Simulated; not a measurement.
# Hg2Se2, PBE0: a self-consistent calculation at fixed positions

Program: an electronic-structure code (development build), plane waves with its own PAW datasets. The cell is a crystal's, with a point defect. It was generated, and needn't be a real material.

## Input

Lengths are in Å, energies in eV and positions fractional. Keys for the starting density, mixing and convergence are left out.

```yaml
crystal:
  lattice:
    - [-3.083715, -0.025286, 3.093359]
    - [3.012712, 0.012059, 3.022356]
    - [0.037345, 6.112383, -0.013227]
  atoms:
    - { symbol: Hg, position: [0.999299, 0.019501, 0.995632] }
    - { symbol: Se, position: [0.543252, 0.466031, 0.481791] }
    - { symbol: Hg, position: [0.978879, 0.48602, 0.249318] }
    - { symbol: Se, position: [0.486943, 0.002593, 0.759937] }
kpoints:
  mp_grid: { grid: [3, 3, 2], shift: [0, 0, 0] }
magnetization:
  spin_polarized: false
scf:
  occupations: { method: fermi_dirac }
hamiltonian:
  pseudopotentials: { kind: paw }
  xc: pbe0
basis:
  ecutwfc: 420
```

## Result

The hybrid ran on the mesh above. Its free energy and density were then corrected to a 4×4×3 mesh, by adding the change that a PBE run showed between the two meshes.

- Free energy: -38566.8962 eV per cell, -9641.7241 eV per atom (its zero depends on the PAW datasets)
- Valence electrons: 72
- k-points at the start of the run: 10
- Spin: not polarised

Electrons near each atom are the smooth valence density's integral over a sphere (radii in Å: Hg 1.40, Se 1.40). The spheres may overlap, only waves up to 11 Å⁻¹ are summed, and the values aren't ionic charges.

| Atom | Electrons |
|---|---|
| Hg 1 | 18.72 |
| Se 2 | 14.98 |
| Hg 3 | 18.77 |
| Se 4 | 14.92 |

Long-wave Fourier components of the smooth valence density, as its integral over the cell times exp(-iG·r), in electrons:

| h k l | d, Å | Re | Im |
|---|---|---|---|
| 0 0 1 | 6.112 | 4.33 | -4.46 |
| 1 0 0 | 4.368 | 5.75 | 4.58 |
| 0 1 0 | 4.267 | 0.25 | -6.25 |
| 1 0 -1 | 3.573 | 21.8 | 21.1 |
| 1 0 1 | 3.534 | 28.0 | -27.3 |
| 0 1 1 | 3.508 | 24.8 | 28.2 |
| 0 1 -1 | 3.490 | 27.3 | -26.6 |
| 1 1 0 | 3.057 | 0.23 | -5.60 |
| 0 0 2 | 3.056 | -0.20 | 4.25 |
| 1 -1 0 | 3.047 | -1.31 | -5.21 |
| 1 -1 -1 | 2.741 | 1.94 | 5.37 |
| 1 1 -1 | 2.739 | 2.46 | -0.96 |
| 1 1 1 | 2.730 | -1.20 | -0.54 |
| 1 -1 1 | 2.714 | 1.63 | 6.69 |

This state isn't known to be the ground state.
